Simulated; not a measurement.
# Pb2I4, PBE: a self-consistent calculation at fixed positions

Program: an electronic-structure code (development build), plane waves with its own PAW datasets. The cell is strained, with displaced atoms. It was generated, and needn't be a real material.

## Input

Lengths are in Å, energies in eV and positions fractional. Keys for the starting density, mixing and convergence are left out.

```yaml
crystal:
  lattice:
    - [6.895344, 3.931686, -0.137806]
    - [-2.35495, 4.029551, 0.065182]
    - [4.469687, -0.023402, 6.914205]
  atoms:
    - { symbol: Pb, position: [0.006504, 0.041558, 0.958427] }
    - { symbol: Pb, position: [0.457285, 0.462706, 0.029422] }
    - { symbol: I, position: [0.988975, 0.641809, 0.286138] }
    - { symbol: I, position: [0.566744, 0.191334, 0.234277] }
    - { symbol: I, position: [0.43623, 0.896671, 0.760896] }
    - { symbol: I, position: [0.966753, 0.341574, 0.73503] }
kpoints:
  mp_grid: { grid: [3, 4, 3], shift: [0.5, 0.5, 0.5] }
magnetization:
  spin_polarized: false
scf:
  occupations: { method: cold, width: 0.0858 }
  lower_state_search: "off"
hamiltonian:
  pseudopotentials: { kind: paw }
  xc: pbe
basis:
  ecutwfc: 420
```

## Result

- Free energy: -53867.3712 eV per cell, -8977.8952 eV per atom (its zero depends on the PAW datasets)
- Energy extrapolated to zero smearing: -53867.3712 eV per cell
- Valence electrons: 96
- k-points at the start of the run: 18
- Spin: not polarised

Electrons near each atom are the smooth valence density's integral over a sphere (radii in Å: Pb 1.40, I 1.40). The spheres may overlap, only waves up to 11 Å⁻¹ are summed, and the values aren't ionic charges.

| Atom | Electrons |
|---|---|
| Pb 1 | 11.95 |
| Pb 2 | 11.89 |
| I 3 | 15.06 |
| I 4 | 15.15 |
| I 5 | 15.11 |
| I 6 | 15.15 |

Long-wave Fourier components of the smooth valence density, as its integral over the cell times exp(-iG·r), in electrons:

| h k l | d, Å | Re | Im |
|---|---|---|---|
| 0 0 1 | 7.011 | 21.2 | 1.19 |
| 1 0 0 | 7.009 | 2.66 | 0.79 |
| 1 0 1 | 6.805 | 2.58 | 1.11 |
| 0 1 0 | 4.464 | -0.26 | -10.1 |
| 0 1 -1 | 4.390 | 2.40 | -17.5 |
| 1 0 -1 | 4.089 | -13.6 | -7.11 |
| 1 -1 1 | 4.039 | -12.1 | -1.29 |
| 1 1 0 | 4.004 | -1.19 | 0.85 |
| 1 0 2 | 3.967 | 0.12 | 5.66 |
| 2 0 1 | 3.967 | -5.73 | 3.39 |
| 1 -1 0 | 3.565 | -17.1 | -4.44 |
| 0 0 2 | 3.505 | -28.5 | 3.38 |
| 2 0 0 | 3.505 | 53.3 | 9.59 |
| 1 1 1 | 3.487 | 58.3 | -0.87 |

This state isn't known to be the ground state.
